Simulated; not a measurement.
# Cu2S2, B3LYP: a self-consistent calculation at fixed positions

Program: an electronic-structure code (development build), plane waves with its own PAW datasets. The cell is a known structure type with other elements put in, at an estimated volume. It was generated, and needn't be a real material.

## Input

Lengths are in Å, energies in eV and positions fractional. Keys for the starting density, mixing and convergence are left out.

```yaml
crystal:
  lattice:
    - [3.22196429, 0.0, 0.0]
    - [-1.61098164, 2.79030615, 0.0]
    - [0.0, 0.0, 6.30729776]
  atoms:
    - { symbol: Cu, position: [0.3333, 0.6667, 0.25], spin: 1.0 }
    - { symbol: Cu, position: [0.6666, 0.3333, 0.75], spin: -1.0 }
    - { symbol: S, position: [0.0, 0.0, 0.0] }
    - { symbol: S, position: [0.0, 0.0, 0.5] }
kpoints:
  mp_grid: { grid: [4, 4, 2], shift: [0, 0, 0] }
magnetization:
  spin_polarized: true
scf:
  occupations: { method: fermi_dirac }
hamiltonian:
  pseudopotentials: { kind: paw }
  xc: b3lyp
basis:
  ecutwfc: 420
```

## Result

The hybrid ran on the mesh above. Its free energy and density were then corrected to a 6×6×3 mesh, by adding the change that a BLYP run showed between the two meshes.

- Free energy: -15077.1985 eV per cell, -3769.2996 eV per atom (its zero depends on the PAW datasets)
- Valence electrons: 50
- k-points at the start of the run: 20
- Spin: collinear
- Total spin moment of the cell: about -0.3 μB

Electrons near each atom are the smooth valence density's integral over a sphere (radii in Å: Cu 1.40, S 1.32). The spheres may overlap, only waves up to 11 Å⁻¹ are summed, and the values aren't ionic charges. The spin moments are the program's own, from other spheres that don't overlap.

| Atom | Electrons | Spin moment, μB |
|---|---|---|
| Cu 1 | 18.64 | -0.04 |
| Cu 2 | 18.64 | -0.04 |
| S 3 | 5.40 | -0.11 |
| S 4 | 5.40 | -0.11 |

Long-wave Fourier components of the smooth valence density, as its integral over the cell times exp(-iG·r), in electrons:

| h k l | d, Å | Re | Im |
|---|---|---|---|
| 0 0 2 | 3.154 | -24.0 | 0.00 |
| 0 1 0 | 2.790 | -9.53 | 0.00 |
| 1 0 0 | 2.790 | -9.54 | 0.00 |
| 1 -1 0 | 2.790 | -9.54 | 0.00 |
| 0 1 1 | 2.552 | 23.3 | 0.00 |
| 0 1 -1 | 2.552 | -23.3 | 0.00 |
| 1 0 1 | 2.552 | -23.3 | -0.01 |
| 1 0 -1 | 2.552 | 23.3 | 0.01 |
| 1 -1 1 | 2.552 | 23.3 | 0.01 |
| 1 -1 -1 | 2.552 | -23.3 | -0.01 |
| 0 1 2 | 2.090 | 13.8 | 0.00 |
| 0 1 -2 | 2.090 | 13.8 | 0.00 |
| 1 0 2 | 2.090 | 13.8 | 0.00 |
| 1 0 -2 | 2.090 | 13.8 | 0.00 |

This state isn't known to be the ground state.
